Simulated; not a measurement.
# W2Sn2, PBE: a self-consistent calculation at fixed positions

Program: an electronic-structure code (development build), plane waves with its own PAW datasets. The cell is a known structure type with other elements put in, at an estimated volume. It was generated, and needn't be a real material.

## Input

Lengths are in Å, energies in eV and positions fractional. Keys for the starting density, mixing and convergence are left out.

```yaml
crystal:
  lattice:
    - [0.0, 6.13535047, 0.0]
    - [-1.77112466, 3.06767524, 3.4592377]
    - [1.77112466, 3.06767524, 3.4592377]
  atoms:
    - { symbol: W, position: [0.0, 0.0, 0.0], spin: 1, spin_axis: [0.26162, 0.81882, 0.51097] }
    - { symbol: W, position: [0.5, 0.5, 0.5], spin: 1, spin_axis: [-0.45054, -0.15062, -0.87996] }
    - { symbol: Sn, position: [0.416665, 0.249995, 0.250005] }
    - { symbol: Sn, position: [0.916665, 0.749995, 0.750005] }
kpoints:
  mp_grid: { grid: [4, 6, 6], shift: [0.5, 0.5, 0.5] }
magnetization:
  noncollinear: true
  spin_orbit: false
scf:
  occupations: { method: gaussian, width: 0.0103 }
hamiltonian:
  pseudopotentials: { kind: paw }
  xc: pbe
basis:
  ecutwfc: 420
```

## Result

- Free energy: -32814.2195 eV per cell, -8203.5549 eV per atom (its zero depends on the PAW datasets)
- Energy extrapolated to zero smearing: -32814.2194 eV per cell
- Valence electrons: 56
- k-points at the start of the run: 42
- Spin: spinor wavefunctions, with every site's spin moment under 0.01 μB

Electrons near each atom are the smooth valence density's integral over a sphere (radii in Å: W 1.40, Sn 1.40). The spheres may overlap, only waves up to 11 Å⁻¹ are summed, and the values aren't ionic charges.

| Atom | Electrons |
|---|---|
| W 1 | 12.48 |
| W 2 | 12.48 |
| Sn 3 | 12.80 |
| Sn 4 | 12.80 |

Long-wave Fourier components of the smooth valence density, as its integral over the cell times exp(-iG·r), in electrons:

| h k l | d, Å | Re | Im |
|---|---|---|---|
| 0 1 1 | 3.459 | -1.35 | 0.00 |
| 1 0 1 | 3.068 | 6.69 | 14.4 |
| 1 1 0 | 3.068 | 6.69 | 14.4 |
| 2 1 1 | 3.068 | 6.70 | -14.4 |
| 1 1 2 | 2.295 | 16.1 | -10.8 |
| 1 0 -1 | 2.295 | 16.1 | -10.8 |
| 1 2 1 | 2.295 | 16.1 | -10.8 |
| 1 -1 0 | 2.295 | 16.1 | -10.8 |
| 2 2 2 | 2.295 | 16.2 | 10.8 |
| 2 0 0 | 2.295 | 16.2 | 10.8 |
| 0 1 -1 | 1.771 | 14.8 | 0.00 |
| 3 1 2 | 1.771 | 14.8 | 0.00 |
| 3 2 1 | 1.771 | 14.8 | 0.00 |
| 0 2 2 | 1.730 | 13.8 | 0.00 |

This state isn't known to be the ground state.
